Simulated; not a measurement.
# Fe3As3Mn3, r2SCAN: a self-consistent calculation at fixed positions

Program: an electronic-structure code (development build), plane waves with its own PAW datasets. The cell matches entry 1526829 of the Crystallography Open Database, at 1.012 times its volume per atom.

## Input

Lengths are in Å, energies in eV and positions fractional. Keys for the starting density, mixing and convergence are left out.

```yaml
crystal:
  lattice:
    - [6.288098, 0.0, 0.0]
    - [-3.144049, 5.445656, 0.0]
    - [0.0, 0.0, 3.558202]
  atoms:
    - { symbol: Fe, position: [0.2557, 0.0, 0.0] }
    - { symbol: Fe, position: [0.7443, 0.7443, 0.0] }
    - { symbol: Fe, position: [0.0, 0.2557, 0.0] }
    - { symbol: As, position: [0.3333, 0.6667, 0.0] }
    - { symbol: As, position: [0.6667, 0.3333, 0.0] }
    - { symbol: As, position: [0.0, 0.0, 0.5] }
    - { symbol: Mn, position: [0.59, 0.0, 0.5] }
    - { symbol: Mn, position: [0.41, 0.41, 0.5] }
    - { symbol: Mn, position: [0.0, 0.59, 0.5] }
kpoints:
  mp_grid: { grid: [4, 4, 5], shift: [0.0, 0.0, 0.0] }
magnetization:
  spin_polarized: false
scf:
  occupations: { method: fermi_dirac, width: 0.1166 }
  lower_state_search: "off"
hamiltonian:
  pseudopotentials: { kind: paw }
  xc: r2scan
basis:
  ecutwfc: 500
```

## Result

- Free energy: -39758.6811 eV per cell, -4417.6312 eV per atom (its zero depends on the PAW datasets)
- Energy extrapolated to zero smearing: -39758.3122 eV per cell
- Valence electrons: 138
- k-points at the start of the run: 21
- Spin: not polarised

Electrons near each atom are the smooth valence density's integral over a sphere (radii in Å: Fe 1.40, As 1.40, Mn 1.40). The spheres may overlap, only waves up to 11 Å⁻¹ are summed, and the values aren't ionic charges.

| Atom | Electrons |
|---|---|
| Fe 1 | 16.00 |
| Fe 2 | 15.99 |
| Fe 3 | 16.00 |
| As 4 | 14.51 |
| As 5 | 14.51 |
| As 6 | 14.66 |
| Mn 7 | 14.44 |
| Mn 8 | 14.44 |
| Mn 9 | 14.44 |

Long-wave Fourier components of the smooth valence density, as the integral over the cell of the density times exp(-iG·r), in electrons:

| h k l | d, Å | Re | Im |
|---|---|---|---|
| 0 1 0 | 5.446 | 4.18 | 0.00 |
| 1 0 0 | 5.446 | 4.18 | 0.00 |
| 1 -1 0 | 5.446 | 4.17 | 0.00 |
| 0 0 1 | 3.558 | 14.4 | 0.00 |
| 1 1 0 | 3.144 | 4.81 | -3.26 |
| 2 -1 0 | 3.144 | 4.81 | 3.26 |
| 1 -2 0 | 3.144 | 4.81 | -3.26 |
| 1 0 1 | 2.979 | -2.29 | 0.00 |
| 1 0 -1 | 2.979 | -2.29 | 0.00 |
| 0 1 1 | 2.979 | -2.29 | 0.00 |
| 0 1 -1 | 2.979 | -2.29 | 0.00 |
| 1 -1 1 | 2.979 | -2.30 | 0.00 |
| 1 -1 -1 | 2.979 | -2.30 | 0.00 |
| 0 2 0 | 2.723 | 7.27 | 0.00 |

This state isn't known to be the ground state. Spin polarisation was switched off, and a magnetic state may lie much lower.
